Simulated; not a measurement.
# Ni2SmSi2, PBEsol: a self-consistent calculation at fixed positions

Program: an electronic-structure code (development build), plane waves with its own PAW datasets. The cell is a known structure type with other elements put in, at an estimated volume. It was generated, and needn't be a real material.

## Input

Lengths are in Å, energies in eV and positions fractional. Keys for the starting density, mixing and convergence are left out.

```yaml
crystal:
  lattice:
    - [0.0, 4.01051612, 0.0]
    - [4.01051612, 0.0, 0.0]
    - [2.00525806, 2.00525806, -4.80524777]
  atoms:
    - { symbol: Ni, position: [0.75, 0.25, 0.5], spin: 2, spin_axis: [0.28329, 0.67742, -0.67886] }
    - { symbol: Ni, position: [0.25, 0.75, 0.5], spin: 2, spin_axis: [-0.38082, 0.14899, 0.91257] }
    - { symbol: Sm, position: [0.0, 0.0, 0.0], spin: 5, spin_axis: [0.28329, 0.67742, -0.67886] }
    - { symbol: Si, position: [0.39, 0.39, 0.22] }
    - { symbol: Si, position: [0.61, 0.61, 0.78] }
kpoints:
  mp_grid: { grid: [5, 5, 4], shift: [0.0, 0.0, 0.0] }
magnetization:
  noncollinear: true
  spin_orbit: false
scf:
  occupations: { method: methfessel_paxton, width: 0.1856 }
hamiltonian:
  pseudopotentials: { kind: paw }
  xc: pbesol
basis:
  ecutwfc: 420
```

## Result

- Free energy: -21000.8673 eV per cell, -4200.1735 eV per atom (its zero depends on the PAW datasets)
- Energy extrapolated to zero smearing: -21000.8682 eV per cell
- Valence electrons: 60
- k-points at the start of the run: 33
- Spin: spinor wavefunctions
- Total spin moment of the cell: about (1.6, 3.7, -3.8) μB

Electrons near each atom are the smooth valence density's integral over a sphere (radii in Å: Ni 1.38, Sm 1.40, Si 1.40). The spheres may overlap, only waves up to 11 Å⁻¹ are summed, and the values aren't ionic charges. The spin moments are the program's own, under a smooth weight round each atom that overlaps its neighbours', so an atom can show some of a neighbour's spin and they needn't add up to the total.

| Atom | Electrons | Spin moment (x, y, z), μB |
|---|---|---|
| Ni 1 | 17.71 | 0.00, 0.00, 0.00 |
| Ni 2 | 17.71 | 0.00, 0.00, 0.00 |
| Sm 3 | 13.85 | 1.47, 3.38, -3.51 |
| Si 4 | 3.79 | 0.00, -0.01, 0.01 |
| Si 5 | 3.79 | 0.00, -0.01, 0.01 |

Long-wave Fourier components of the smooth valence density, as its integral over the cell times exp(-iG·r), in electrons:

| h k l | d, Å | Re | Im |
|---|---|---|---|
| 0 0 1 | 4.805 | -18.8 | 0.00 |
| 0 1 0 | 3.701 | 7.69 | 0.00 |
| 0 1 1 | 3.701 | 7.69 | 0.00 |
| 1 0 0 | 3.701 | 7.69 | 0.00 |
| 1 0 1 | 3.701 | 7.69 | 0.00 |
| 1 1 1 | 2.836 | -16.5 | 0.00 |
| 1 -1 0 | 2.836 | -16.5 | 0.00 |
| 0 1 2 | 2.503 | 7.57 | 0.00 |
| 0 1 -1 | 2.503 | 7.57 | 0.00 |
| 1 0 2 | 2.503 | 7.57 | 0.00 |
| 1 0 -1 | 2.503 | 7.57 | 0.00 |
| 1 1 0 | 2.442 | 31.3 | 0.00 |
| 1 1 2 | 2.442 | 31.3 | 0.00 |
| 1 -1 1 | 2.442 | 31.3 | 0.00 |

This state isn't known to be the ground state. An open f shell has many self-consistent states, and a run often ends in a higher one.
